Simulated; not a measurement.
# K2Cr2S4, a composed functional: a self-consistent calculation at fixed positions

Program: an electronic-structure code (development build), plane waves with its own PAW datasets. The cell is a known structure type with other elements put in, then strained and with its atoms displaced. It was generated, and needn't be a real material.

## Input

Lengths are in Å, energies in eV and positions fractional. Keys for the starting density, mixing and convergence are left out.

```yaml
crystal:
  lattice:
    - [4.244197, 0.026329, 0.022598]
    - [0.029628, 4.659318, 0.048538]
    - [0.050084, 0.0956, 9.802836]
  atoms:
    - { symbol: K, position: [0.274871, 0.694442, 0.320164] }
    - { symbol: K, position: [0.735892, 0.228343, 0.66908] }
    - { symbol: Cr, position: [0.766873, 0.244126, 0.094894] }
    - { symbol: Cr, position: [0.184642, 0.759269, 0.915918] }
    - { symbol: S, position: [0.756123, 0.716597, 0.060923] }
    - { symbol: S, position: [0.257913, 0.261583, 0.942503] }
    - { symbol: S, position: [0.778694, 0.272903, 0.333105] }
    - { symbol: S, position: [0.248404, 0.742697, 0.634193] }
kpoints:
  mp_grid: { grid: [4, 4, 2], shift: [0.0, 0.0, 0.5] }
magnetization:
  spin_polarized: false
scf:
  occupations: { method: fermi_dirac }
  lower_state_search: "off"
hamiltonian:
  pseudopotentials: { kind: paw }
  xc: { exchange: rpw86, correlation: lda }
basis:
  ecutwfc: 420
```

## Result

- Free energy: -13741.6475 eV per cell, -1717.7059 eV per atom (its zero depends on the PAW datasets)
- Energy extrapolated to zero smearing: -13741.4213 eV per cell
- Valence electrons: 70
- k-points at the start of the run: 16
- Spin: not polarised

Electrons near each atom are the smooth valence density's integral over a sphere (radii in Å: K 1.40, Cr 1.40, S 1.32). The spheres may overlap, only waves up to 11 Å⁻¹ are summed, and the values aren't ionic charges.

| Atom | Electrons |
|---|---|
| K 1 | 7.90 |
| K 2 | 7.86 |
| Cr 3 | 13.29 |
| Cr 4 | 13.18 |
| S 5 | 5.53 |
| S 6 | 5.44 |
| S 7 | 5.28 |
| S 8 | 5.17 |

Long-wave Fourier components of the smooth valence density, as its integral over the cell times exp(-iG·r), in electrons:

| h k l | d, Å | Re | Im |
|---|---|---|---|
| 0 0 1 | 9.801 | 18.6 | -1.77 |
| 0 0 2 | 4.901 | 5.72 | -2.07 |
| 0 1 0 | 4.658 | -2.35 | -0.36 |
| 1 0 0 | 4.244 | 4.82 | 0.82 |
| 0 1 1 | 4.240 | -3.79 | 3.52 |
| 0 1 -1 | 4.175 | 5.27 | -3.32 |
| 1 0 1 | 3.909 | 14.0 | 1.83 |
| 1 0 -1 | 3.880 | -4.05 | -0.65 |
| 0 1 2 | 3.411 | -15.8 | 0.07 |
| 0 1 -2 | 3.343 | 17.4 | 3.77 |
| 0 0 3 | 3.267 | 16.9 | 3.08 |
| 1 0 2 | 3.224 | 26.9 | 0.96 |
| 1 0 -2 | 3.192 | -21.1 | -3.93 |
| 1 1 0 | 3.157 | 28.9 | 3.95 |

This state isn't known to be the ground state.
